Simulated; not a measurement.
# Cs2Se6Tb2Co2, PBE: a self-consistent calculation at fixed positions

Program: an electronic-structure code (development build), plane waves with its own PAW datasets. The cell is a known structure type with other elements put in, then strained and with its atoms displaced. It was generated, and needn't be a real material.

## Input

Lengths are in Å, energies in eV and positions fractional. Keys for the starting density, mixing and convergence are left out.

```yaml
crystal:
  lattice:
    - [4.110604, 0.018863, -0.012599]
    - [2.01944, -7.89171, -0.149185]
    - [0.033272, -0.198481, -10.941963]
  atoms:
    - { symbol: Cs, position: [0.668913, 0.498521, 0.760378] }
    - { symbol: Cs, position: [0.365985, 0.491986, 0.236617] }
    - { symbol: Se, position: [0.986275, 0.870794, 0.742012] }
    - { symbol: Se, position: [0.844664, 0.136061, 0.239789] }
    - { symbol: Tb, position: [0.992627, 0.009168, 0.037648] }
    - { symbol: Tb, position: [0.97708, 0.003384, 0.489695] }
    - { symbol: Se, position: [0.384042, 0.242789, 0.926146] }
    - { symbol: Se, position: [0.660032, 0.76412, 0.43675] }
    - { symbol: Se, position: [0.564263, 0.748202, 0.045321] }
    - { symbol: Se, position: [0.319745, 0.247763, 0.58009] }
    - { symbol: Co, position: [0.473746, 0.066287, 0.737031] }
    - { symbol: Co, position: [0.587318, 0.947325, 0.2397] }
kpoints:
  mp_grid: { grid: [5, 3, 2], shift: [0.0, 0.5, 0.0] }
magnetization:
  spin_polarized: false
scf:
  occupations: { method: fermi_dirac }
  lower_state_search: "off"
hamiltonian:
  pseudopotentials: { kind: paw }
  xc: pbe
total_charge: 2
basis:
  ecutwfc: 420
```

## Result

- Free energy: -74310.2377 eV per cell, -6192.5198 eV per atom (its zero depends on the PAW datasets)
- Energy extrapolated to zero smearing: -74309.3493 eV per cell
- Valence electrons: 184
- k-points at the start of the run: 16
- Spin: not polarised

Electrons near each atom are the smooth valence density's integral over a sphere (radii in Å: Cs 1.40, Se 1.40, Tb 1.40, Co 1.39). The spheres may overlap, only waves up to 11 Å⁻¹ are summed, and the values aren't ionic charges.

| Atom | Electrons |
|---|---|
| Cs 1 | 6.68 |
| Cs 2 | 6.68 |
| Se 3 | 14.83 |
| Se 4 | 15.37 |
| Tb 5 | 16.85 |
| Tb 6 | 16.77 |
| Se 7 | 14.88 |
| Se 8 | 14.91 |
| Se 9 | 14.86 |
| Se 10 | 14.98 |
| Co 11 | 16.47 |
| Co 12 | 16.59 |

Long-wave Fourier components of the smooth valence density, as its integral over the cell times exp(-iG·r), in electrons:

| h k l | d, Å | Re | Im |
|---|---|---|---|
| 0 0 1 | 10.936 | 1.59 | -1.35 |
| 0 1 0 | 7.897 | 71.8 | -3.50 |
| 0 1 1 | 6.515 | 10.3 | -5.79 |
| 0 1 -1 | 6.295 | -15.2 | 4.43 |
| 0 0 2 | 5.468 | -2.93 | -11.3 |
| 0 1 2 | 4.574 | -9.09 | -3.24 |
| 0 1 -2 | 4.421 | -1.59 | 15.5 |
| 1 0 0 | 3.987 | -17.3 | 15.7 |
| 1 1 0 | 3.969 | -10.6 | 15.9 |
| 0 2 0 | 3.949 | 4.61 | -2.89 |
| 0 2 1 | 3.758 | -5.24 | -11.8 |
| 1 0 -1 | 3.749 | -35.1 | -2.01 |
| 1 1 1 | 3.749 | -4.60 | -17.2 |
| 1 0 1 | 3.742 | 17.4 | -3.22 |

This state isn't known to be the ground state.
